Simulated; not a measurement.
# BaCl2, PBE: a self-consistent calculation at fixed positions

Program: an electronic-structure code (development build), plane waves with its own PAW datasets. The cell matches entry 9009003 of the Crystallography Open Database, at 0.997 times its volume per atom.

## Input

Lengths are in Å, energies in eV and positions fractional. Keys for the starting density, mixing and convergence are left out.

```yaml
crystal:
  lattice:
    - [0.0, 3.666757, 3.666757]
    - [3.666757, 0.0, 3.666757]
    - [3.666757, 3.666757, 0.0]
  atoms:
    - { symbol: Ba, position: [0.0, 0.0, 0.0] }
    - { symbol: Cl, position: [0.25, 0.25, 0.25] }
    - { symbol: Cl, position: [0.75, 0.75, 0.75] }
kpoints:
  mp_grid: { grid: [4, 4, 4], shift: [0.0, 0.0, 0.0] }
magnetization:
  spin_polarized: false
scf:
  occupations: { method: fermi_dirac }
  lower_state_search: "off"
hamiltonian:
  pseudopotentials: { kind: paw }
  xc: pbe
basis:
  ecutwfc: 420
```

## Result

- Free energy: -8116.3332 eV per cell, -2705.4444 eV per atom (its zero depends on the PAW datasets)
- Energy extrapolated to zero smearing: -8116.3332 eV per cell
- Valence electrons: 24
- k-points at the start of the run: 8
- Spin: not polarised

Electrons near each atom are the smooth valence density's integral over a sphere (radii in Å: Ba 1.40, Cl 1.28). The spheres may overlap, only waves up to 11 Å⁻¹ are summed, and the values aren't ionic charges.

| Atom | Electrons |
|---|---|
| Ba 1 | 7.32 |
| Cl 2 | 6.24 |
| Cl 3 | 6.24 |

Long-wave Fourier components of the smooth valence density, as its integral over the cell times exp(-iG·r), in electrons:

| h k l | d, Å | Re | Im |
|---|---|---|---|
| 0 0 1 | 4.234 | 5.49 | 0.00 |
| 0 1 0 | 4.234 | 5.49 | 0.00 |
| 1 0 0 | 4.234 | 5.49 | 0.00 |
| 1 1 1 | 4.234 | 5.49 | 0.00 |
| 0 1 1 | 3.667 | -4.39 | 0.00 |
| 1 0 1 | 3.667 | -4.39 | 0.00 |
| 1 1 0 | 3.667 | -4.39 | 0.00 |
| 1 2 1 | 2.593 | 8.08 | 0.00 |
| 2 1 1 | 2.593 | 8.08 | 0.00 |
| 0 1 -1 | 2.593 | 8.08 | 0.00 |
| 1 0 -1 | 2.593 | 8.08 | 0.00 |
| 1 1 2 | 2.593 | 8.08 | 0.00 |
| 1 -1 0 | 2.593 | 8.08 | 0.00 |
| 0 1 2 | 2.211 | 1.54 | 0.00 |

This state isn't known to be the ground state.
